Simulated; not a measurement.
# Be2B, RPBE with spin-orbit coupling: a self-consistent calculation at fixed positions

Program: an electronic-structure code (development build), plane waves with its own PAW datasets. The cell matches entry 9009052 of the Crystallography Open Database, at 0.975 times its volume per atom.

## Input

Lengths are in Å, energies in eV and positions fractional. Keys for the starting density, mixing and convergence are left out.

```yaml
crystal:
  lattice:
    - [0.0, 2.31541258, 2.31541258]
    - [2.31541258, 0.0, 2.31541258]
    - [2.31541258, 2.31541258, 0.0]
  atoms:
    - { symbol: Be, position: [0.25, 0.25, 0.25] }
    - { symbol: Be, position: [0.75, 0.75, 0.75] }
    - { symbol: B, position: [0.0, 0.0, 0.0] }
kpoints:
  mp_grid: { grid: [7, 7, 7], shift: [0.0, 0.0, 0.0] }
magnetization:
  noncollinear: true
  spin_orbit: true
scf:
  occupations: { method: fermi_dirac }
hamiltonian:
  pseudopotentials: { kind: paw_fr }
  xc: rpbe
basis:
  ecutwfc: 420
```

## Result

- Free energy: -344.2458 eV per cell, -114.7486 eV per atom (its zero depends on the PAW datasets)
- Energy extrapolated to zero smearing: -344.2265 eV per cell
- Valence electrons: 7
- k-points at the start of the run: 20
- Spin: spinor wavefunctions, with every site's spin moment under 0.01 μB

Electrons near each atom are the smooth valence density's integral over a sphere (radii in Å: Be 1.31, B 1.15). The spheres may overlap, only waves up to 11 Å⁻¹ are summed, and the values aren't ionic charges.

| Atom | Electrons |
|---|---|
| Be 1 | 2.48 |
| Be 2 | 2.48 |
| B 3 | 3.05 |

Long-wave Fourier components of the smooth valence density, as its integral over the cell times exp(-iG·r), in electrons:

| h k l | d, Å | Re | Im |
|---|---|---|---|
| 0 1 0 | 2.674 | 1.17 | 0.00 |
| 1 0 0 | 2.674 | 1.17 | 0.00 |
| 1 1 1 | 2.674 | 1.17 | 0.00 |
| 0 0 1 | 2.674 | 1.17 | 0.00 |
| 0 1 1 | 2.315 | 0.39 | 0.00 |
| 1 0 1 | 2.315 | 0.39 | 0.00 |
| 1 1 0 | 2.315 | 0.39 | 0.00 |
| 1 -1 0 | 1.637 | 0.02 | 0.00 |
| 0 1 -1 | 1.637 | 0.02 | 0.00 |
| 1 0 -1 | 1.637 | 0.02 | 0.00 |
| 1 1 2 | 1.637 | 0.02 | 0.00 |
| 1 2 1 | 1.637 | 0.02 | 0.00 |
| 2 1 1 | 1.637 | 0.02 | 0.00 |
| 1 -1 1 | 1.396 | -0.05 | 0.00 |

This state isn't known to be the ground state.
